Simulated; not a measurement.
# Tm2Pd6, PBE: a self-consistent calculation at fixed positions

Program: an electronic-structure code (development build), plane waves with its own PAW datasets. The cell matches entry 1522421 of the Crystallography Open Database, at 0.998 times its volume per atom.

## Input

Lengths are in Å, energies in eV and positions fractional. Keys for the starting density, mixing and convergence are left out.

```yaml
crystal:
  lattice:
    - [4.05158834, 0.0, 0.0]
    - [0.0, 4.05158834, 0.0]
    - [0.0, 0.0, 8.10317667]
  atoms:
    - { symbol: Tm, position: [0.0, 0.0, 0.0], spin: 2.0 }
    - { symbol: Tm, position: [0.0, 0.0, 0.5], spin: 2.0 }
    - { symbol: Pd, position: [0.0, 0.5, 0.25], spin: 1.0 }
    - { symbol: Pd, position: [0.0, 0.5, 0.75], spin: 1.0 }
    - { symbol: Pd, position: [0.5, 0.0, 0.25], spin: 1.0 }
    - { symbol: Pd, position: [0.5, 0.0, 0.75], spin: 1.0 }
    - { symbol: Pd, position: [0.5, 0.5, 0.0], spin: 1.0 }
    - { symbol: Pd, position: [0.5, 0.5, 0.5], spin: 1.0 }
kpoints:
  mp_grid: { grid: [5, 5, 3], shift: [0.0, 0.0, 0.5] }
magnetization:
  spin_polarized: true
scf:
  occupations: { method: fermi_dirac }
hamiltonian:
  pseudopotentials: { kind: paw }
  xc: pbe
basis:
  ecutwfc: 420
```

## Result

- Free energy: -67665.9807 eV per cell, -8458.2476 eV per atom (its zero depends on the PAW datasets)
- Energy extrapolated to zero smearing: -67665.6955 eV per cell
- Valence electrons: 154
- k-points at the start of the run: 38 (the crystal's symmetry wasn't imposed)
- Spin: collinear
- Total spin moment of the cell: about 3.6 μB

Electrons near each atom are the smooth valence density's integral over a sphere (radii in Å: Tm 1.40, Pd 1.40). The spheres may overlap, only waves up to 11 Å⁻¹ are summed, and the values aren't ionic charges. The spin moments are the program's own, from other spheres that don't overlap.

| Atom | Electrons | Spin moment, μB |
|---|---|---|
| Tm 1 | 21.06 | 1.64 |
| Tm 2 | 21.06 | 1.64 |
| Pd 3 | 17.33 | 0.05 |
| Pd 4 | 17.33 | 0.05 |
| Pd 5 | 17.33 | 0.05 |
| Pd 6 | 17.33 | 0.05 |
| Pd 7 | 17.33 | 0.05 |
| Pd 8 | 17.33 | 0.05 |

Long-wave Fourier components of the smooth valence density, as its integral over the cell times exp(-iG·r), in electrons:

| h k l | d, Å | Re | Im |
|---|---|---|---|
| 0 1 0 | 4.052 | 8.20 | 0.00 |
| 1 0 0 | 4.052 | 8.20 | 0.00 |
| 0 0 2 | 4.052 | 8.19 | 0.00 |
| 1 1 0 | 2.865 | 8.10 | 0.00 |
| 1 -1 0 | 2.865 | 8.10 | 0.00 |
| 0 1 2 | 2.865 | 8.09 | 0.00 |
| 0 1 -2 | 2.865 | 8.09 | 0.00 |
| 1 0 2 | 2.865 | 8.09 | 0.00 |
| 1 0 -2 | 2.865 | 8.09 | 0.00 |
| 1 1 2 | 2.339 | 81.1 | 0.00 |
| 1 1 -2 | 2.339 | 81.1 | 0.00 |
| 1 -1 2 | 2.339 | 81.1 | 0.00 |
| 1 -1 -2 | 2.339 | 81.1 | 0.00 |
| 0 2 0 | 2.026 | 68.6 | 0.00 |

This state isn't known to be the ground state. An open f shell has many self-consistent states, and a run often ends in a higher one.
